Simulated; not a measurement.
# YbSi2, PBE0: a self-consistent calculation at fixed positions

Program: an electronic-structure code (development build), plane waves with its own PAW datasets. The cell matches entry 1541295 of the Crystallography Open Database, at 1.040 times its volume per atom.

## Input

Lengths are in Å, energies in eV and positions fractional. Keys for the starting density, mixing and convergence are left out.

```yaml
crystal:
  lattice:
    - [1.905542, 3.300495, 0.0]
    - [-1.905542, 3.300495, 0.0]
    - [0.0, 0.0, 4.145501]
  atoms:
    - { symbol: Yb, position: [0.0, 0.0, 0.0] }
    - { symbol: Si, position: [0.3333, 0.3334, 0.5] }
    - { symbol: Si, position: [0.6666, 0.6667, 0.5] }
kpoints:
  mp_grid: { grid: [3, 3, 3], shift: [0, 0, 0] }
magnetization:
  spin_polarized: false
scf:
  occupations: { method: fermi_dirac }
hamiltonian:
  pseudopotentials: { kind: paw }
  xc: pbe0
basis:
  ecutwfc: 420
```

## Result

The hybrid ran on the mesh above. Its free energy and density were then corrected to a 5×5×4 mesh, by adding the change that a PBE run showed between the two meshes.

- Free energy: -15065.3930 eV per cell, -5021.7977 eV per atom (its zero depends on the PAW datasets)
- Valence electrons: 32
- k-points at the start of the run: 8
- Spin: not polarised

Electrons near each atom are the smooth valence density's integral over a sphere (radii in Å: Yb 1.40, Si 1.40). The spheres may overlap, only waves up to 11 Å⁻¹ are summed, and the values aren't ionic charges.

| Atom | Electrons |
|---|---|
| Yb 1 | 22.26 |
| Si 2 | 3.95 |
| Si 3 | 3.95 |

Long-wave Fourier components of the smooth valence density, as its integral over the cell times exp(-iG·r), in electrons:

| h k l | d, Å | Re | Im |
|---|---|---|---|
| 0 0 1 | 4.146 | 15.2 | 0.00 |
| 0 1 0 | 3.300 | 16.0 | 0.00 |
| 1 0 0 | 3.300 | 16.0 | 0.00 |
| 1 1 0 | 3.300 | 16.0 | 0.00 |
| 0 1 1 | 2.582 | 15.6 | 0.00 |
| 0 1 -1 | 2.582 | 15.6 | 0.00 |
| 1 0 1 | 2.582 | 15.6 | 0.00 |
| 1 0 -1 | 2.582 | 15.6 | 0.00 |
| 1 1 1 | 2.582 | 15.6 | 0.00 |
| 1 1 -1 | 2.582 | 15.6 | 0.00 |
| 0 0 2 | 2.073 | 12.6 | 0.00 |
| 1 -1 0 | 1.905 | 11.2 | 0.00 |
| 1 2 0 | 1.905 | 11.2 | 0.00 |
| 2 1 0 | 1.905 | 11.2 | 0.00 |

This state isn't known to be the ground state.
